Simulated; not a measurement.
# Cr2Se4, PBE: a self-consistent calculation at fixed positions

Program: an electronic-structure code (development build), plane waves with its own PAW datasets. The cell is a known structure type with other elements put in, at an estimated volume. It was generated, and needn't be a real material. It carries a charge of -1 e.

## Input

Lengths are in Å, energies in eV and positions fractional. Keys for the starting density, mixing and convergence are left out.

```yaml
crystal:
  lattice:
    - [1.610488, 2.789444, 0.0]
    - [-1.610488, 2.789444, 0.0]
    - [0.0, 0.0, 12.697892]
  atoms:
    - { symbol: Cr, position: [0.33333, 0.33334, 0.25] }
    - { symbol: Cr, position: [0.66666, 0.66667, 0.75] }
    - { symbol: Se, position: [0.33333, 0.33334, 0.621] }
    - { symbol: Se, position: [0.66666, 0.66667, 0.121] }
    - { symbol: Se, position: [0.33333, 0.33334, 0.879] }
    - { symbol: Se, position: [0.66667, 0.66667, 0.379] }
kpoints:
  mp_grid: { grid: [6, 6, 2], shift: [0.0, 0.0, 0.5] }
magnetization:
  spin_polarized: false
scf:
  occupations: { method: fermi_dirac }
  lower_state_search: "off"
hamiltonian:
  pseudopotentials: { kind: paw }
  xc: pbe
total_charge: -1
basis:
  ecutwfc: 420
```

## Result

- Free energy: -28622.4323 eV per cell, -4770.4054 eV per atom (its zero depends on the PAW datasets)
- Energy extrapolated to zero smearing: -28622.3375 eV per cell
- Valence electrons: 93
- k-points at the start of the run: 7
- Spin: not polarised

Electrons near each atom are the smooth valence density's integral over a sphere (radii in Å: Cr 1.40, Se 1.40). The spheres may overlap, only waves up to 11 Å⁻¹ are summed, and the values aren't ionic charges.

| Atom | Electrons |
|---|---|
| Cr 1 | 13.65 |
| Cr 2 | 13.65 |
| Se 3 | 15.14 |
| Se 4 | 15.14 |
| Se 5 | 15.14 |
| Se 6 | 15.14 |

Long-wave Fourier components of the smooth valence density, as the integral over the cell of the density times exp(-iG·r), in electrons:

| h k l | d, Å | Re | Im |
|---|---|---|---|
| 0 0 2 | 6.349 | -22.4 | 0.00 |
| 0 0 4 | 3.175 | -25.3 | 0.00 |
| 0 1 0 | 2.789 | -29.7 | 0.00 |
| 1 0 0 | 2.789 | -29.7 | 0.00 |
| 1 1 0 | 2.789 | -29.7 | 0.00 |
| 1 0 1 | 2.724 | 9.12 | 0.00 |
| 1 0 -1 | 2.724 | -9.12 | 0.00 |
| 0 1 1 | 2.724 | 9.12 | 0.00 |
| 0 1 -1 | 2.724 | -9.12 | 0.00 |
| 1 1 1 | 2.724 | -9.12 | 0.00 |
| 1 1 -1 | 2.724 | 9.12 | 0.00 |
| 1 0 2 | 2.554 | 7.31 | 0.00 |
| 1 0 -2 | 2.554 | 7.31 | 0.00 |
| 0 1 2 | 2.554 | 7.31 | 0.00 |

This state isn't known to be the ground state. Spin polarisation was switched off, and a magnetic state may lie much lower.
